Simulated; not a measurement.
# Si2Hg4Ir4, r2SCAN: a self-consistent calculation at fixed positions

Program: an electronic-structure code (development build), plane waves with its own PAW datasets. The cell is a known structure type with other elements put in, at an estimated volume. It was generated, and needn't be a real material.

## Input

Lengths are in Å, energies in eV and positions fractional. Keys for the starting density, mixing and convergence are left out.

```yaml
crystal:
  lattice:
    - [4.844468, 2.922323, 0.0]
    - [4.844468, -2.922323, 0.0]
    - [1.298881, 0.0, -7.210219]
  atoms:
    - { symbol: Si, position: [0.5665, 0.4335, 0.75] }
    - { symbol: Si, position: [0.4335, 0.5665, 0.25] }
    - { symbol: Hg, position: [0.7246, 0.9826, 0.1404] }
    - { symbol: Hg, position: [0.0174, 0.2754, 0.3596] }
    - { symbol: Hg, position: [0.2754, 0.0174, 0.8596] }
    - { symbol: Hg, position: [0.9826, 0.7246, 0.6404] }
    - { symbol: Ir, position: [0.77281, 0.49057, 0.99005] }
    - { symbol: Ir, position: [0.50943, 0.22719, 0.50995] }
    - { symbol: Ir, position: [0.22719, 0.50943, 0.00995] }
    - { symbol: Ir, position: [0.49057, 0.77281, 0.49005] }
kpoints:
  mp_grid: { grid: [4, 4, 3], shift: [0.5, 0.5, 0.5] }
magnetization:
  spin_polarized: false
scf:
  occupations: { method: fermi_dirac }
  lower_state_search: "off"
hamiltonian:
  pseudopotentials: { kind: paw }
  xc: r2scan
basis:
  ecutwfc: 500
```

## Result

- Free energy: -104383.7591 eV per cell, -10438.3759 eV per atom (its zero depends on the PAW datasets)
- Energy extrapolated to zero smearing: -104383.6988 eV per cell
- Valence electrons: 156
- k-points at the start of the run: 16
- Spin: not polarised

Electrons near each atom are the smooth valence density's integral over a sphere (radii in Å: Si 1.40, Hg 1.40, Ir 1.40). The spheres may overlap, only waves up to 11 Å⁻¹ are summed, and the values aren't ionic charges.

| Atom | Electrons |
|---|---|
| Si 1 | 3.69 |
| Si 2 | 3.69 |
| Hg 3 | 18.49 |
| Hg 4 | 18.49 |
| Hg 5 | 18.49 |
| Hg 6 | 18.49 |
| Ir 7 | 15.98 |
| Ir 8 | 15.98 |
| Ir 9 | 15.98 |
| Ir 10 | 15.98 |

Long-wave Fourier components of the smooth valence density, as its integral over the cell times exp(-iG·r), in electrons:

| h k l | d, Å | Re | Im |
|---|---|---|---|
| 0 1 0 | 4.983 | -0.55 | 0.00 |
| 1 0 0 | 4.983 | -0.55 | 0.00 |
| 1 1 0 | 4.768 | -17.1 | 0.00 |
| 0 1 1 | 4.289 | -24.4 | 0.00 |
| 1 0 1 | 4.289 | 24.4 | 0.00 |
| 0 1 -1 | 3.933 | 11.1 | 0.00 |
| 1 0 -1 | 3.933 | -11.1 | 0.00 |
| 0 0 2 | 3.605 | 32.2 | 0.00 |
| 1 1 2 | 3.158 | 51.5 | 0.00 |
| 0 1 2 | 3.058 | 5.59 | 0.00 |
| 1 0 2 | 3.058 | 5.59 | 0.00 |
| 1 -1 0 | 2.922 | -8.72 | 0.00 |
| 0 1 -2 | 2.800 | -41.1 | 0.00 |
| 1 0 -2 | 2.800 | -41.1 | 0.00 |

This state isn't known to be the ground state.
